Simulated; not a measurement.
# Co3S2Sn2, r2SCAN: a self-consistent calculation at fixed positions

Program: an electronic-structure code (development build), plane waves with its own PAW datasets. The cell is strained, with displaced atoms. It was generated, and needn't be a real material.

## Input

Lengths are in Å, energies in eV and positions fractional. Keys for the starting density, mixing and convergence are left out.

```yaml
crystal:
  lattice:
    - [2.610243, 4.69798, 0.047131]
    - [-2.822974, 4.8208, 0.028348]
    - [0.086252, -3.137329, 4.440428]
  atoms:
    - { symbol: Co, position: [0.011308, 0.007048, 0.494908] }
    - { symbol: Co, position: [0.531733, 0.037612, 0.532204] }
    - { symbol: Co, position: [0.974902, 0.514565, 0.476994] }
    - { symbol: S, position: [0.27409, 0.343314, 0.869882] }
    - { symbol: S, position: [0.73877, 0.699156, 0.147071] }
    - { symbol: Sn, position: [0.49482, 0.499606, 0.513588] }
    - { symbol: Sn, position: [0.065186, 0.973964, 0.993921] }
kpoints:
  mp_grid: { grid: [4, 4, 4], shift: [0.5, 0.0, 0.0] }
magnetization:
  spin_polarized: false
scf:
  occupations: { method: fermi_dirac }
  lower_state_search: "off"
hamiltonian:
  pseudopotentials: { kind: paw }
  xc: r2scan
basis:
  ecutwfc: 500
```

## Result

- Free energy: -29284.3474 eV per cell, -4183.4782 eV per atom (its zero depends on the PAW datasets)
- Energy extrapolated to zero smearing: -29284.2652 eV per cell
- Valence electrons: 91
- k-points at the start of the run: 32
- Spin: not polarised

Electrons near each atom are the smooth valence density's integral over a sphere (radii in Å: Co 1.39, S 1.32, Sn 1.40). The spheres may overlap, only waves up to 11 Å⁻¹ are summed, and the values aren't ionic charges.

| Atom | Electrons |
|---|---|
| Co 1 | 16.79 |
| Co 2 | 16.88 |
| Co 3 | 17.12 |
| S 4 | 5.43 |
| S 5 | 5.60 |
| Sn 6 | 12.27 |
| Sn 7 | 12.18 |

Long-wave Fourier components of the smooth valence density, as its integral over the cell times exp(-iG·r), in electrons:

| h k l | d, Å | Re | Im |
|---|---|---|---|
| 0 1 0 | 4.528 | 10.7 | -0.61 |
| 0 0 1 | 4.465 | -38.4 | 1.39 |
| 1 1 -1 | 4.459 | 12.9 | -6.47 |
| 1 0 0 | 4.392 | 12.9 | -0.27 |
| 1 1 0 | 3.907 | 0.43 | 2.45 |
| 0 1 -1 | 3.903 | -1.97 | 0.86 |
| 1 0 -1 | 3.781 | -1.48 | -1.80 |
| 1 2 -1 | 2.793 | 6.10 | -2.24 |
| 0 1 1 | 2.750 | 5.67 | 6.46 |
| 1 0 1 | 2.731 | 4.93 | -11.2 |
| 1 1 -2 | 2.717 | 5.27 | -0.02 |
| 1 -1 0 | 2.715 | 5.97 | -7.20 |
| 2 1 -1 | 2.686 | 6.43 | 4.25 |
| 1 2 0 | 2.379 | 15.8 | 3.23 |

This state isn't known to be the ground state.
